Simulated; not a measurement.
# O4H4Li4, PBE: a self-consistent calculation at fixed positions

Program: an electronic-structure code (development build), plane waves with its own PAW datasets. The cell is strained, with displaced atoms. It was generated, and needn't be a real material.

## Input

Lengths are in Å, energies in eV and positions fractional. Keys for the starting density, mixing and convergence are left out.

```yaml
crystal:
  lattice:
    - [3.447593, 0.028316, -4.334416]
    - [0.029704, 3.606946, 0.001136]
    - [3.706433, 0.031092, 4.546194]
  atoms:
    - { symbol: O, position: [0.3822, 0.503829, 0.571682] }
    - { symbol: O, position: [0.893061, 0.51617, 0.106477] }
    - { symbol: O, position: [0.336899, 0.957319, 0.145772] }
    - { symbol: O, position: [0.854242, 0.991991, 0.651049] }
    - { symbol: H, position: [0.299182, 0.454987, 0.715434] }
    - { symbol: H, position: [0.797548, 0.510914, 0.203059] }
    - { symbol: H, position: [0.454915, 0.98026, 0.037782] }
    - { symbol: H, position: [0.955992, 0.968543, 0.552076] }
    - { symbol: Li, position: [0.009114, 0.978361, 0.995569] }
    - { symbol: Li, position: [0.50078, 0.014469, 0.501602] }
    - { symbol: Li, position: [0.236708, 0.517473, 0.231851] }
    - { symbol: Li, position: [0.745584, 0.499819, 0.755954] }
kpoints:
  mp_grid: { grid: [4, 5, 3], shift: [0.5, 0.5, 0.0] }
magnetization:
  spin_polarized: false
scf:
  occupations: { method: fermi_dirac }
  lower_state_search: "off"
hamiltonian:
  pseudopotentials: { kind: paw }
  xc: pbe
basis:
  ecutwfc: 420
```

## Result

- Free energy: -3159.6880 eV per cell, -263.3073 eV per atom (its zero depends on the PAW datasets)
- Energy extrapolated to zero smearing: -3159.6880 eV per cell
- Valence electrons: 40
- k-points at the start of the run: 30
- Spin: not polarised

Electrons near each atom are the smooth valence density's integral over a sphere (radii in Å: O 0.95, H 0.66, Li 1.40). The spheres may overlap, only waves up to 11 Å⁻¹ are summed, and the values aren't ionic charges.

| Atom | Electrons |
|---|---|
| O 1 | 5.77 |
| O 2 | 5.98 |
| O 3 | 5.84 |
| O 4 | 5.93 |
| H 5 | 0.86 |
| H 6 | 1.41 |
| H 7 | 0.96 |
| H 8 | 1.27 |
| Li 9 | 3.69 |
| Li 10 | 3.46 |
| Li 11 | 3.95 |
| Li 12 | 3.30 |

Long-wave Fourier components of the smooth valence density, as its integral over the cell times exp(-iG·r), in electrons:

| h k l | d, Å | Re | Im |
|---|---|---|---|
| 0 0 1 | 5.730 | -0.08 | -0.78 |
| 1 0 0 | 5.411 | 0.95 | -0.76 |
| 1 0 -1 | 4.434 | 13.6 | -0.03 |
| 0 1 0 | 3.607 | -0.17 | 2.65 |
| 1 0 1 | 3.572 | -0.14 | 0.56 |
| 0 1 1 | 3.071 | 1.60 | 2.60 |
| 0 1 -1 | 3.034 | -1.14 | 0.18 |
| 1 1 0 | 3.019 | 0.85 | 0.26 |
| 1 -1 0 | 2.984 | -0.52 | -0.37 |
| 0 0 2 | 2.865 | 1.26 | -17.8 |
| 1 1 -1 | 2.798 | 1.10 | -16.9 |
| 1 -1 -1 | 2.798 | -0.76 | -18.6 |
| 1 0 -2 | 2.790 | -1.23 | -0.34 |
| 2 0 0 | 2.705 | -1.70 | 16.8 |

This state isn't known to be the ground state.
